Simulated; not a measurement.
# S2Sr2, BLYP: a self-consistent calculation at fixed positions

Program: an electronic-structure code (development build), plane waves with its own PAW datasets. The cell is strained, with displaced atoms. It was generated, and needn't be a real material.

## Input

Lengths are in Å, energies in eV and positions fractional. Keys for the starting density, mixing and convergence are left out.

```yaml
crystal:
  lattice:
    - [-3.02725, -0.012362, 2.974869]
    - [3.032868, -0.007298, 2.980487]
    - [0.005063, 6.045359, -0.01966]
  atoms:
    - { symbol: S, position: [0.008371, 0.994493, 0.00055] }
    - { symbol: S, position: [0.525692, 0.477298, 0.503711] }
    - { symbol: Sr, position: [0.987039, 0.006545, 0.496374] }
    - { symbol: Sr, position: [0.50309, 0.527449, 0.977367] }
kpoints:
  mp_grid: { grid: [4, 4, 3], shift: [0.0, 0.0, 0.0] }
magnetization:
  spin_polarized: false
scf:
  occupations: { method: tetrahedron }
  lower_state_search: "off"
hamiltonian:
  pseudopotentials: { kind: paw }
  xc: blyp
basis:
  ecutwfc: 420
```

## Result

- Free energy: -8935.4384 eV per cell, -2233.8596 eV per atom (its zero depends on the PAW datasets)
- Valence electrons: 32
- k-points at the start of the run: 26
- Spin: not polarised

Electrons near each atom are the smooth valence density's integral over a sphere (radii in Å: S 1.32, Sr 1.40). The spheres may overlap, only waves up to 11 Å⁻¹ are summed, and the values aren't ionic charges.

| Atom | Electrons |
|---|---|
| S 1 | 5.40 |
| S 2 | 5.41 |
| Sr 3 | 8.06 |
| Sr 4 | 8.06 |

Long-wave Fourier components of the smooth valence density, as the integral over the cell of the density times exp(-iG·r), in electrons:

| h k l | d, Å | Re | Im |
|---|---|---|---|
| 0 0 1 | 6.045 | -0.07 | 1.04 |
| 0 1 0 | 4.252 | 0.13 | 0.38 |
| 1 0 0 | 4.244 | 0.03 | 1.11 |
| 0 1 -1 | 3.483 | -3.80 | 2.75 |
| 1 0 -1 | 3.483 | -3.98 | -0.09 |
| 0 1 1 | 3.472 | -4.04 | 0.79 |
| 1 0 1 | 3.464 | -4.02 | -2.06 |
| 1 -1 0 | 3.030 | 14.8 | 0.17 |
| 0 0 2 | 3.023 | 14.8 | 1.36 |
| 1 1 0 | 2.978 | 14.6 | -0.79 |
| 1 -1 -1 | 2.711 | 0.10 | 0.06 |
| 1 -1 1 | 2.707 | -0.02 | 1.13 |
| 1 1 -1 | 2.678 | -0.23 | -1.43 |
| 1 1 1 | 2.664 | 0.00 | -0.37 |

This state isn't known to be the ground state.
